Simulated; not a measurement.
# C8W2HLi2, PBE: a self-consistent calculation at fixed positions

Program: an electronic-structure code (development build), plane waves with its own PAW datasets. The cell is a known structure type with other elements put in, then strained and with its atoms displaced. It was generated, and needn't be a real material.

## Input

Lengths are in Å, energies in eV and positions fractional. Keys for the starting density, mixing and convergence are left out.

```yaml
crystal:
  lattice:
    - [4.781815, 0.046442, -0.011502]
    - [2.196066, 4.807245, 0.006645]
    - [0.401773, 1.869765, 5.30454]
  atoms:
    - { symbol: C, position: [0.266172, 0.233069, 0.139168] }
    - { symbol: C, position: [0.737108, 0.738311, 0.926774] }
    - { symbol: W, position: [0.28809, 0.953553, 0.388786] }
    - { symbol: W, position: [0.736598, 0.040741, 0.660403] }
    - { symbol: H, position: [0.484907, 0.537688, 0.950546] }
    - { symbol: C, position: [0.82803, 0.196096, 0.331692] }
    - { symbol: C, position: [0.140258, 0.790062, 0.621021] }
    - { symbol: Li, position: [0.92108, 0.55097, 0.251544] }
    - { symbol: Li, position: [0.086797, 0.398866, 0.770301] }
    - { symbol: C, position: [0.271427, 0.743438, 0.195445] }
    - { symbol: C, position: [0.776557, 0.236367, 0.833839] }
    - { symbol: C, position: [0.658262, 0.767471, 0.436039] }
    - { symbol: C, position: [0.381251, 0.182273, 0.564288] }
kpoints:
  mp_grid: { grid: [4, 4, 4], shift: [0.0, 0.0, 0.0] }
magnetization:
  spin_polarized: false
scf:
  occupations: { method: fermi_dirac }
  lower_state_search: "off"
hamiltonian:
  pseudopotentials: { kind: paw }
  xc: pbe
basis:
  ecutwfc: 420
```

## Result

- Free energy: -23156.8853 eV per cell, -1781.2989 eV per atom (its zero depends on the PAW datasets)
- Energy extrapolated to zero smearing: -23156.7835 eV per cell
- Valence electrons: 67
- k-points at the start of the run: 36
- Spin: not polarised

Electrons near each atom are the smooth valence density's integral over a sphere (radii in Å: C 1.06, W 1.40, H 0.66, Li 1.40). The spheres may overlap, only waves up to 11 Å⁻¹ are summed, and the values aren't ionic charges.

| Atom | Electrons |
|---|---|
| C 1 | 4.05 |
| C 2 | 3.71 |
| W 3 | 15.90 |
| W 4 | 15.31 |
| H 5 | 0.43 |
| C 6 | 3.81 |
| C 7 | 4.58 |
| Li 8 | 4.22 |
| Li 9 | 3.73 |
| C 10 | 3.53 |
| C 11 | 3.87 |
| C 12 | 4.31 |
| C 13 | 4.57 |

Long-wave Fourier components of the smooth valence density, as its integral over the cell times exp(-iG·r), in electrons:

| h k l | d, Å | Re | Im |
|---|---|---|---|
| 0 0 1 | 5.301 | -15.7 | 0.62 |
| 0 1 0 | 4.511 | 18.7 | 0.22 |
| 1 0 0 | 4.316 | -1.01 | 0.92 |
| 0 1 1 | 4.196 | -10.1 | 0.56 |
| 1 1 0 | 4.113 | -1.38 | -1.14 |
| 1 1 1 | 3.681 | -16.7 | 2.28 |
| 1 0 -1 | 3.487 | 16.0 | 1.64 |
| 1 0 1 | 3.222 | -9.83 | 3.60 |
| 0 1 -1 | 2.979 | -16.1 | -2.92 |
| 1 1 -1 | 2.941 | 11.6 | -0.33 |
| 0 1 2 | 2.716 | -1.81 | 3.19 |
| 0 0 2 | 2.650 | -4.52 | 1.00 |
| 1 -1 0 | 2.612 | -7.05 | 0.57 |
| 1 -1 -1 | 2.607 | 13.1 | 2.12 |

This state isn't known to be the ground state.
